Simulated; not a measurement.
# Sb3Mg3Er3, r2SCAN: a self-consistent calculation at fixed positions

Program: an electronic-structure code (development build), plane waves with its own PAW datasets. The cell is a known structure type with other elements put in, then strained and with its atoms displaced. It was generated, and needn't be a real material.

## Input

Lengths are in Å, energies in eV and positions fractional. Keys for the starting density, mixing and convergence are left out.

```yaml
crystal:
  lattice:
    - [8.17405, 0.005813, -0.043694]
    - [-4.081991, 7.026722, -0.011974]
    - [-0.023842, -0.021309, 4.42555]
  atoms:
    - { symbol: Sb, position: [0.591997, 0.999913, 0.011846] }
    - { symbol: Sb, position: [0.406086, 0.406305, 0.986332] }
    - { symbol: Sb, position: [0.991786, 0.575969, 0.008574] }
    - { symbol: Mg, position: [0.244459, 0.981877, 0.485295] }
    - { symbol: Mg, position: [0.768114, 0.758143, 0.477504] }
    - { symbol: Mg, position: [0.005065, 0.238112, 0.468495] }
    - { symbol: Er, position: [0.348536, 0.653574, 0.519652] }
    - { symbol: Er, position: [0.662346, 0.334053, 0.498988] }
    - { symbol: Er, position: [0.996691, 0.990738, 0.996509] }
kpoints:
  mp_grid: { grid: [3, 3, 4], shift: [0.5, 0.5, 0.5] }
magnetization:
  spin_polarized: false
scf:
  occupations: { method: fermi_dirac }
  lower_state_search: standard
hamiltonian:
  pseudopotentials: { kind: paw }
  xc: r2scan
basis:
  ecutwfc: 500
```

## Result

- Free energy: -61569.3075 eV per cell, -6841.0342 eV per atom (its zero depends on the PAW datasets)
- Energy extrapolated to zero smearing: -61568.7156 eV per cell
- Valence electrons: 141
- k-points at the start of the run: 18
- Spin: not polarised

Electrons near each atom are the smooth valence density's integral over a sphere (radii in Å: Sb 1.40, Mg 1.40, Er 1.40). The spheres may overlap, only waves up to 11 Å⁻¹ are summed, and the values aren't ionic charges.

| Atom | Electrons |
|---|---|
| Sb 1 | 13.08 |
| Sb 2 | 13.12 |
| Sb 3 | 13.07 |
| Mg 4 | 8.82 |
| Mg 5 | 8.89 |
| Mg 6 | 8.84 |
| Er 7 | 19.93 |
| Er 8 | 19.92 |
| Er 9 | 20.06 |

Long-wave Fourier components of the smooth valence density, as its integral over the cell times exp(-iG·r), in electrons:

| h k l | d, Å | Re | Im |
|---|---|---|---|
| 1 0 0 | 7.070 | -0.56 | 1.40 |
| 1 -1 0 | 7.062 | 3.76 | 0.43 |
| 0 1 0 | 7.029 | -0.92 | 0.11 |
| 0 0 1 | 4.425 | -7.28 | -1.57 |
| 2 -1 0 | 4.087 | 31.2 | -10.3 |
| 1 1 0 | 4.068 | 29.7 | 7.88 |
| 1 -2 0 | 4.063 | 28.5 | 1.83 |
| 1 0 -1 | 3.775 | 15.6 | 3.50 |
| 0 1 -1 | 3.761 | 19.1 | 2.47 |
| 1 -1 -1 | 3.757 | 15.5 | -0.96 |
| 1 -1 1 | 3.742 | 13.2 | 0.17 |
| 0 1 1 | 3.729 | 16.3 | -2.89 |
| 1 0 1 | 3.728 | 21.6 | -2.73 |
| 2 0 0 | 3.535 | 14.3 | 3.36 |

This state isn't known to be the ground state.
